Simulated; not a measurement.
# Li2Be2B2O6, LDA: a self-consistent calculation at fixed positions

Program: an electronic-structure code (development build), plane waves with its own PAW datasets. The cell is strained, with displaced atoms. It was generated, and needn't be a real material.

## Input

Lengths are in Å, energies in eV and positions fractional. Keys for the starting density, mixing and convergence are left out.

```yaml
crystal:
  lattice:
    - [4.436489, 0.000372, 0.119227]
    - [2.177709, 4.060061, -0.014175]
    - [1.885187, 1.381734, 5.358858]
  atoms:
    - { symbol: Li, position: [0.737088, 0.134507, 0.190788] }
    - { symbol: Li, position: [0.237399, 0.866882, 0.865686] }
    - { symbol: Be, position: [0.373173, 0.732483, 0.337008] }
    - { symbol: Be, position: [0.634224, 0.258386, 0.666217] }
    - { symbol: B, position: [0.074652, 0.420776, 0.245461] }
    - { symbol: B, position: [0.954296, 0.59445, 0.741464] }
    - { symbol: O, position: [0.138148, 0.690174, 0.204341] }
    - { symbol: O, position: [0.875816, 0.260186, 0.786175] }
    - { symbol: O, position: [0.282655, 0.110896, 0.292528] }
    - { symbol: O, position: [0.634115, 0.921549, 0.725721] }
    - { symbol: O, position: [0.235525, 0.623586, 0.646045] }
    - { symbol: O, position: [0.725872, 0.441784, 0.343557] }
kpoints:
  mp_grid: { grid: [5, 5, 4], shift: [0.0, 0.0, 0.5] }
magnetization:
  spin_polarized: false
scf:
  occupations: { method: fermi_dirac }
  lower_state_search: "off"
hamiltonian:
  pseudopotentials: { kind: paw }
  xc: lda
basis:
  ecutwfc: 420
```

## Result

- Free energy: -4223.6987 eV per cell, -351.9749 eV per atom (its zero depends on the PAW datasets)
- Energy extrapolated to zero smearing: -4223.6987 eV per cell
- Valence electrons: 52
- k-points at the start of the run: 50
- Spin: not polarised

Electrons near each atom are the smooth valence density's integral over a sphere (radii in Å: Li 1.40, Be 1.31, B 1.15, O 0.95). The spheres may overlap, only waves up to 11 Å⁻¹ are summed, and the values aren't ionic charges.

| Atom | Electrons |
|---|---|
| Li 1 | 3.68 |
| Li 2 | 4.72 |
| Be 3 | 5.39 |
| Be 4 | 5.18 |
| B 5 | 5.95 |
| B 6 | 4.83 |
| O 7 | 6.00 |
| O 8 | 5.80 |
| O 9 | 6.04 |
| O 10 | 5.88 |
| O 11 | 6.09 |
| O 12 | 6.00 |

Long-wave Fourier components of the smooth valence density, as its integral over the cell times exp(-iG·r), in electrons:

| h k l | d, Å | Re | Im |
|---|---|---|---|
| 0 0 1 | 5.330 | -4.81 | -0.42 |
| 0 1 0 | 3.947 | -2.11 | 0.63 |
| 1 0 0 | 3.819 | 3.90 | -1.74 |
| 1 1 1 | 3.736 | -1.46 | 1.26 |
| 0 1 1 | 3.602 | 0.79 | 3.07 |
| 1 1 0 | 3.536 | 4.03 | -0.65 |
| 1 0 1 | 3.481 | -2.85 | -0.53 |
| 0 1 -1 | 2.867 | 6.56 | -2.77 |
| 1 0 -1 | 2.828 | 7.31 | 0.55 |
| 1 1 2 | 2.735 | 15.9 | -0.19 |
| 0 0 2 | 2.665 | -21.4 | 0.67 |
| 1 1 -1 | 2.510 | 2.54 | 0.14 |
| 0 1 2 | 2.497 | 5.12 | 2.41 |
| 1 0 2 | 2.448 | -6.66 | -1.41 |

This state isn't known to be the ground state.
